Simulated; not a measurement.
# CsVN3O6, r2SCAN: a self-consistent calculation at fixed positions

Program: an electronic-structure code (development build), plane waves with its own PAW datasets. The cell is a known structure type with other elements put in, at an estimated volume. It was generated, and needn't be a real material.

## Input

Lengths are in Å, energies in eV and positions fractional. Keys for the starting density, mixing and convergence are left out.

```yaml
crystal:
  lattice:
    - [5.20963615, 0.0, 0.0]
    - [0.0, 5.20963615, 0.0]
    - [0.0, 0.0, 5.20963615]
  atoms:
    - { symbol: Cs, position: [0.0, 0.0, 0.0] }
    - { symbol: V, position: [0.5, 0.5, 0.5] }
    - { symbol: "N", position: [0.0, 0.5, 0.5] }
    - { symbol: "N", position: [0.5, 0.0, 0.5] }
    - { symbol: "N", position: [0.5, 0.5, 0.0] }
    - { symbol: O, position: [0.0, 0.24, 0.5] }
    - { symbol: O, position: [0.0, 0.76, 0.5] }
    - { symbol: O, position: [0.5, 0.0, 0.24] }
    - { symbol: O, position: [0.5, 0.0, 0.76] }
    - { symbol: O, position: [0.24, 0.5, 0.0] }
    - { symbol: O, position: [0.76, 0.5, 0.0] }
kpoints:
  mp_grid: { grid: [4, 4, 4], shift: [0.0, 0.0, 0.0] }
magnetization:
  spin_polarized: false
scf:
  occupations: { method: fermi_dirac }
  lower_state_search: "off"
hamiltonian:
  pseudopotentials: { kind: paw }
  xc: r2scan
basis:
  ecutwfc: 500
```

## Result

- Free energy: -13142.9692 eV per cell, -1194.8154 eV per atom (its zero depends on the PAW datasets)
- Energy extrapolated to zero smearing: -13142.6895 eV per cell
- Valence electrons: 73
- k-points at the start of the run: 11
- Spin: not polarised

Electrons near each atom are the smooth valence density's integral over a sphere (radii in Å: Cs 1.40, V 1.40, N 1.02, O 0.95). The spheres may overlap, only waves up to 11 Å⁻¹ are summed, and the values aren't ionic charges.

| Atom | Electrons |
|---|---|
| Cs 1 | 6.77 |
| V 2 | 11.45 |
| N 3 | 5.36 |
| N 4 | 5.36 |
| N 5 | 5.36 |
| O 6 | 5.69 |
| O 7 | 5.69 |
| O 8 | 5.69 |
| O 9 | 5.69 |
| O 10 | 5.69 |
| O 11 | 5.69 |

Long-wave Fourier components of the smooth valence density, as its integral over the cell times exp(-iG·r), in electrons:

| h k l | d, Å | Re | Im |
|---|---|---|---|
| 0 0 1 | 5.210 | -8.16 | 0.00 |
| 0 1 0 | 5.210 | -8.16 | 0.00 |
| 1 0 0 | 5.210 | -8.16 | 0.00 |
| 0 1 1 | 3.684 | 0.30 | 0.00 |
| 0 1 -1 | 3.684 | 0.30 | 0.00 |
| 1 0 1 | 3.684 | 0.30 | 0.00 |
| 1 0 -1 | 3.684 | 0.30 | 0.00 |
| 1 1 0 | 3.684 | 0.30 | 0.00 |
| 1 -1 0 | 3.684 | 0.30 | 0.00 |
| 1 1 1 | 3.008 | 2.41 | 0.00 |
| 1 1 -1 | 3.008 | 2.41 | 0.00 |
| 1 -1 1 | 3.008 | 2.41 | 0.00 |
| 1 -1 -1 | 3.008 | 2.41 | 0.00 |
| 0 0 2 | 2.605 | 25.4 | 0.00 |

This state isn't known to be the ground state.
